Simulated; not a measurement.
# O2H, r2SCAN: a self-consistent calculation at fixed positions

Program: an electronic-structure code (development build), plane waves with its own PAW datasets. The system is an isolated atom, molecule or cluster in a periodic box.

## Input

Lengths are in Å, energies in eV and positions fractional. Keys for the starting density, mixing and convergence are left out.

```yaml
crystal:
  lattice:
    - [10.879335, 0.0, 0.0]
    - [0.0, 10.624855, 0.0]
    - [0.0, 0.0, 10.949687]
  atoms:
    - { symbol: O, position: [0.542476845, 0.453417514, 0.426928306], spin: -2.0 }
    - { symbol: O, position: [0.457523155, 0.492715496, 0.506730381] }
    - { symbol: H, position: [0.504801868, 0.546582486, 0.573071694] }
kpoints:
  mp_grid: { grid: [1, 1, 1], shift: [0.0, 0.0, 0.0] }
magnetization:
  spin_polarized: true
scf:
  occupations: { method: fermi_dirac }
hamiltonian:
  pseudopotentials: { kind: paw }
  xc: r2scan
basis:
  ecutwfc: 500
```

## Result

- Free energy: -1147.6578 eV per cell, -382.5526 eV per atom (its zero depends on the PAW datasets)
- Valence electrons: 13
- Spin: collinear
- Total spin moment of the cell: about -1.0 μB

Electrons near each atom are the smooth valence density's integral over a sphere (radii in Å: O 0.95, H 0.66). The spheres may overlap, only waves up to 11 Å⁻¹ are summed, and the values aren't ionic charges. The spin moments are the program's own, from other spheres that don't overlap.

| Atom | Electrons | Spin moment, μB |
|---|---|---|
| O 1 | 5.64 | -0.46 |
| O 2 | 5.87 | -0.14 |
| H 3 | 0.85 | 0.01 |

Long-wave Fourier components of the smooth valence density, as its integral over the cell times exp(-iG·r), in electrons:

| h k l | d, Å | Re | Im |
|---|---|---|---|
| 0 0 1 | 10.950 | -11.9 | -2.11 |
| 1 0 0 | 10.879 | -12.2 | 0.00 |
| 0 1 0 | 10.625 | -12.3 | -1.81 |
| 1 0 1 | 7.718 | 11.9 | 2.11 |
| 1 0 -1 | 7.718 | 10.4 | -1.81 |
| 0 1 1 | 7.625 | 10.5 | 3.54 |
| 0 1 -1 | 7.625 | 12.1 | -0.35 |
| 1 1 0 | 7.601 | 11.9 | 1.75 |
| 1 -1 0 | 7.601 | 11.2 | -1.64 |
| 1 1 1 | 6.244 | -10.9 | -3.69 |
| 1 1 -1 | 6.244 | -11.0 | 0.31 |
| 1 -1 1 | 6.244 | -11.8 | -0.33 |
| 1 -1 -1 | 6.244 | -8.85 | 2.90 |
| 0 0 2 | 5.475 | 9.19 | 3.41 |

This state isn't known to be the ground state.
